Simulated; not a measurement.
# Al6Zr2, PBE: a self-consistent calculation at fixed positions

Program: an electronic-structure code (development build), plane waves with its own PAW datasets. The cell is strained, with displaced atoms. It was generated, and needn't be a real material.

## Input

Lengths are in Å, energies in eV and positions fractional. Keys for the starting density, mixing and convergence are left out.

```yaml
crystal:
  lattice:
    - [-0.092514, 4.012263, 0.03456]
    - [3.938238, -0.092514, 0.034981]
    - [1.847277, 1.8852, -8.53617]
  atoms:
    - { symbol: Al, position: [0.551617, 0.974501, 0.98788] }
    - { symbol: Al, position: [0.982549, 0.521109, 0.983804] }
    - { symbol: Al, position: [0.763005, 0.275265, 0.497303] }
    - { symbol: Al, position: [0.315115, 0.810975, 0.474327] }
    - { symbol: Al, position: [0.33988, 0.36101, 0.283307] }
    - { symbol: Al, position: [0.629496, 0.582849, 0.765645] }
    - { symbol: Zr, position: [0.167991, 0.204927, 0.748356] }
    - { symbol: Zr, position: [0.828874, 0.875783, 0.242633] }
kpoints:
  mp_grid: { grid: [5, 5, 2], shift: [0.5, 0.0, 0.0] }
magnetization:
  spin_polarized: false
scf:
  occupations: { method: fermi_dirac }
  lower_state_search: "off"
hamiltonian:
  pseudopotentials: { kind: paw }
  xc: pbe
basis:
  ecutwfc: 420
```

## Result

- Free energy: -11593.8836 eV per cell, -1449.2354 eV per atom (its zero depends on the PAW datasets)
- Energy extrapolated to zero smearing: -11593.8394 eV per cell
- Valence electrons: 42
- k-points at the start of the run: 26
- Spin: not polarised

Electrons near each atom are the smooth valence density's integral over a sphere (radii in Å: Al 1.40, Zr 1.40). The spheres may overlap, only waves up to 11 Å⁻¹ are summed, and the values aren't ionic charges.

| Atom | Electrons |
|---|---|
| Al 1 | 2.31 |
| Al 2 | 2.33 |
| Al 3 | 2.27 |
| Al 4 | 2.38 |
| Al 5 | 2.36 |
| Al 6 | 2.47 |
| Zr 7 | 10.36 |
| Zr 8 | 10.30 |

Long-wave Fourier components of the smooth valence density, as its integral over the cell times exp(-iG·r), in electrons:

| h k l | d, Å | Re | Im |
|---|---|---|---|
| 0 0 1 | 8.569 | 0.11 | 0.05 |
| 0 0 2 | 4.285 | -13.8 | 0.93 |
| 1 0 0 | 3.919 | 5.68 | 0.57 |
| 1 0 1 | 3.888 | 12.2 | 1.17 |
| 0 1 0 | 3.850 | 6.05 | -2.01 |
| 0 1 1 | 3.820 | 11.5 | -2.75 |
| 1 0 -1 | 3.309 | -9.90 | 0.69 |
| 0 1 -1 | 3.268 | -10.1 | 3.80 |
| 1 0 2 | 3.254 | -4.92 | -0.23 |
| 0 1 2 | 3.213 | -4.92 | 1.24 |
| 1 -1 0 | 2.876 | 10.1 | 2.97 |
| 0 0 3 | 2.856 | -0.45 | -0.17 |
| 1 1 1 | 2.744 | 8.15 | -1.51 |
| 1 -1 1 | 2.727 | 0.66 | 0.24 |

This state isn't known to be the ground state.
